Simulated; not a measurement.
# Sc2Rh2, r2SCAN +U: a self-consistent calculation at fixed positions

Program: an electronic-structure code (development build), plane waves with its own PAW datasets. The cell matches entry 2310892 of the Crystallography Open Database, at 1.016 times its volume per atom.

## Input

Lengths are in Å, energies in eV and positions fractional. Keys for the starting density, mixing and convergence are left out.

```yaml
crystal:
  lattice:
    - [3.22067933, 0.0, 0.0]
    - [0.0, 6.44135865, 0.0]
    - [0.0, 0.0, 3.22067933]
  atoms:
    - { symbol: Sc, position: [0.5, 0.25, 0.5] }
    - { symbol: Sc, position: [0.5, 0.75, 0.5] }
    - { symbol: Rh, position: [0.0, 0.0, 0.0] }
    - { symbol: Rh, position: [0.0, 0.5, 0.0] }
  symmetry: { detect: false, time_reversal: true }
kpoints:
  mp_grid: { grid: [6, 3, 6], shift: [0.0, 0.5, 0.0] }
magnetization:
  spin_polarized: true
scf:
  occupations: { method: fermi_dirac, width: 0.0141 }
  lower_state_search: "off"
hamiltonian:
  pseudopotentials: { kind: paw }
  xc: r2scan
  hubbard:
    projectors: all-electron-ortho-atomic
    sites: [{ species: Rh, l: d, u: 4.36, j: 0.68 }]
basis:
  ecutwfc: 500
```

## Result

- Free energy: -17111.5901 eV per cell, -4277.8975 eV per atom (its zero depends on the PAW datasets)
- Energy extrapolated to zero smearing: -17111.5893 eV per cell
- Valence electrons: 56
- k-points at the start of the run: 56
- Spin: collinear
- Total spin moment of the cell: about 0.0 μB

Electrons near each atom are the smooth valence density's integral over a sphere (radii in Å: Sc 1.40, Rh 1.40). The spheres may overlap, only waves up to 11 Å⁻¹ are summed, and the values aren't ionic charges. The spin moments are the program's own, from other spheres that don't overlap.

| Atom | Electrons | Spin moment, μB |
|---|---|---|
| Sc 1 | 9.64 | 0.00 |
| Sc 2 | 9.64 | 0.00 |
| Rh 3 | 16.42 | -0.43 |
| Rh 4 | 16.42 | 0.43 |

Long-wave Fourier components of the smooth valence density, as its integral over the cell times exp(-iG·r), in electrons:

| h k l | d, Å | Re | Im |
|---|---|---|---|
| 0 0 1 | 3.221 | 9.58 | 0.00 |
| 1 0 0 | 3.221 | 9.58 | 0.00 |
| 0 2 0 | 3.221 | 9.56 | 0.00 |
| 1 0 1 | 2.277 | 25.6 | 0.00 |
| 1 0 -1 | 2.277 | 25.6 | 0.00 |
| 0 2 1 | 2.277 | 25.6 | 0.00 |
| 0 2 -1 | 2.277 | 25.6 | 0.00 |
| 1 2 0 | 2.277 | 25.6 | 0.00 |
| 1 -2 0 | 2.277 | 25.6 | 0.00 |
| 1 2 1 | 1.859 | 4.42 | 0.00 |
| 1 2 -1 | 1.859 | 4.42 | 0.00 |
| 1 -2 1 | 1.859 | 4.42 | 0.00 |
| 1 -2 -1 | 1.859 | 4.42 | 0.00 |
| 0 0 2 | 1.610 | 14.4 | 0.00 |

This state isn't known to be the ground state.
